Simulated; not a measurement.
# Ho6Sb2F6, BLYP: a self-consistent calculation at fixed positions

Program: an electronic-structure code (development build), plane waves with its own PAW datasets. The cell is a known structure type with other elements put in, at an estimated volume. It was generated, and needn't be a real material.

## Input

Lengths are in Å, energies in eV and positions fractional. Keys for the starting density, mixing and convergence are left out.

```yaml
crystal:
  lattice:
    - [0.0, 3.850747, 0.0]
    - [6.556285, -1.925373, 0.0]
    - [-0.993206, 1.925373, -10.369439]
  atoms:
    - { symbol: Ho, position: [0.11994, 0.79659, 0.55671] }
    - { symbol: Ho, position: [0.88006, 0.20341, 0.44329] }
    - { symbol: Ho, position: [0.34264, 0.89186, 0.20658] }
    - { symbol: Ho, position: [0.65736, 0.10814, 0.79342] }
    - { symbol: Ho, position: [0.8723, 0.64608, 0.90148] }
    - { symbol: Ho, position: [0.1277, 0.35392, 0.09852] }
    - { symbol: Sb, position: [0.38204, 0.44508, 0.681] }
    - { symbol: Sb, position: [0.61796, 0.55492, 0.319] }
    - { symbol: F, position: [0.3132, 0.0343, 0.4079] }
    - { symbol: F, position: [0.6868, 0.9657, 0.5921] }
    - { symbol: F, position: [0.3341, 0.6851, 0.0169] }
    - { symbol: F, position: [0.6659, 0.3149, 0.9831] }
    - { symbol: F, position: [0.9355, 0.064, 0.193] }
    - { symbol: F, position: [0.0645, 0.936, 0.807] }
kpoints:
  mp_grid: { grid: [5, 3, 2], shift: [0.0, 0.0, 0.5] }
magnetization:
  spin_polarized: false
scf:
  occupations: { method: fermi_dirac }
  lower_state_search: "off"
hamiltonian:
  pseudopotentials: { kind: paw }
  xc: blyp
basis:
  ecutwfc: 420
```

## Result

- Free energy: -85923.1241 eV per cell, -6137.3660 eV per atom (its zero depends on the PAW datasets)
- Energy extrapolated to zero smearing: -85921.2442 eV per cell
- Valence electrons: 198
- k-points at the start of the run: 15
- Spin: not polarised

Electrons near each atom are the smooth valence density's integral over a sphere (radii in Å: Ho 1.40, Sb 1.40, F 0.96). The spheres may overlap, only waves up to 11 Å⁻¹ are summed, and the values aren't ionic charges.

| Atom | Electrons |
|---|---|
| Ho 1 | 19.10 |
| Ho 2 | 19.10 |
| Ho 3 | 19.18 |
| Ho 4 | 19.18 |
| Ho 5 | 19.15 |
| Ho 6 | 19.15 |
| Sb 7 | 13.30 |
| Sb 8 | 13.30 |
| F 9 | 6.82 |
| F 10 | 6.82 |
| F 11 | 6.78 |
| F 12 | 6.78 |
| F 13 | 6.78 |
| F 14 | 6.78 |

Long-wave Fourier components of the smooth valence density, as its integral over the cell times exp(-iG·r), in electrons:

| h k l | d, Å | Re | Im |
|---|---|---|---|
| 0 0 1 | 10.369 | 0.78 | 0.00 |
| 0 1 0 | 6.526 | 11.8 | 0.00 |
| 0 1 -1 | 5.777 | -17.7 | 0.00 |
| 0 1 1 | 5.300 | -25.3 | 0.00 |
| 0 0 2 | 5.185 | -0.15 | 0.00 |
| 0 1 -2 | 4.262 | -18.2 | 0.00 |
| 0 1 2 | 3.883 | -13.1 | 0.00 |
| 1 0 0 | 3.653 | 11.8 | 0.00 |
| 1 -1 1 | 3.653 | 11.8 | 0.00 |
| 1 0 1 | 3.619 | -20.0 | 0.00 |
| 1 -1 0 | 3.619 | -20.0 | 0.00 |
| 0 0 3 | 3.457 | -22.6 | 0.00 |
| 1 0 -1 | 3.295 | 19.2 | 0.00 |
| 1 -1 2 | 3.295 | 19.2 | 0.00 |

This state isn't known to be the ground state.
